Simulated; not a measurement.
# TiCs2Cl6, PBE: a self-consistent calculation at fixed positions

Program: an electronic-structure code (development build), plane waves with its own PAW datasets. The cell is strained, with displaced atoms. It was generated, and needn't be a real material.

## Input

Lengths are in Å, energies in eV and positions fractional. Keys for the starting density, mixing and convergence are left out.

```yaml
crystal:
  lattice:
    - [-0.036244, 5.335469, 5.095379]
    - [5.027295, 0.081576, 4.97756]
    - [5.022345, 5.2127, 0.086525]
  atoms:
    - { symbol: Ti, position: [0.020015, 0.023433, 0.974237] }
    - { symbol: Cs, position: [0.222733, 0.242506, 0.251177] }
    - { symbol: Cs, position: [0.761594, 0.770071, 0.723927] }
    - { symbol: Cl, position: [0.829166, 0.231378, 0.189988] }
    - { symbol: Cl, position: [0.221389, 0.741604, 0.243413] }
    - { symbol: Cl, position: [0.218052, 0.834803, 0.726178] }
    - { symbol: Cl, position: [0.764142, 0.21955, 0.793456] }
    - { symbol: Cl, position: [0.260458, 0.229305, 0.770586] }
    - { symbol: Cl, position: [0.763894, 0.786932, 0.216364] }
kpoints:
  mp_grid: { grid: [3, 3, 3], shift: [0.5, 0.5, 0.0] }
magnetization:
  spin_polarized: false
scf:
  occupations: { method: fermi_dirac }
  lower_state_search: "off"
hamiltonian:
  pseudopotentials: { kind: paw }
  xc: pbe
basis:
  ecutwfc: 420
```

## Result

- Free energy: -20333.9321 eV per cell, -2259.3258 eV per atom (its zero depends on the PAW datasets)
- Energy extrapolated to zero smearing: -20333.9320 eV per cell
- Valence electrons: 72
- k-points at the start of the run: 14
- Spin: not polarised

Electrons near each atom are the smooth valence density's integral over a sphere (radii in Å: Ti 1.40, Cs 1.40, Cl 1.28). The spheres may overlap, only waves up to 11 Å⁻¹ are summed, and the values aren't ionic charges.

| Atom | Electrons |
|---|---|
| Ti 1 | 11.37 |
| Cs 2 | 6.71 |
| Cs 3 | 6.69 |
| Cl 4 | 6.33 |
| Cl 5 | 6.22 |
| Cl 6 | 6.29 |
| Cl 7 | 6.26 |
| Cl 8 | 6.27 |
| Cl 9 | 6.22 |

Long-wave Fourier components of the smooth valence density, as the integral over the cell of the density times exp(-iG·r), in electrons:

| h k l | d, Å | Re | Im |
|---|---|---|---|
| 1 0 0 | 5.979 | 17.4 | -1.71 |
| 1 1 1 | 5.922 | 12.4 | -1.16 |
| 0 1 0 | 5.798 | 17.6 | -2.17 |
| 0 0 1 | 5.792 | 13.9 | 1.63 |
| 1 0 1 | 5.230 | 9.00 | 0.45 |
| 0 1 1 | 5.043 | 10.1 | -0.91 |
| 1 1 0 | 4.990 | 8.23 | -3.32 |
| 2 1 1 | 3.685 | 7.24 | -2.22 |
| 1 -1 0 | 3.644 | 9.67 | 0.95 |
| 1 1 2 | 3.616 | 8.26 | 0.44 |
| 1 0 -1 | 3.558 | 8.60 | 2.94 |
| 0 1 -1 | 3.541 | 6.71 | -8.44 |
| 1 2 1 | 3.536 | 8.07 | 3.24 |
| 2 0 1 | 3.174 | 6.29 | -0.79 |

This state isn't known to be the ground state.
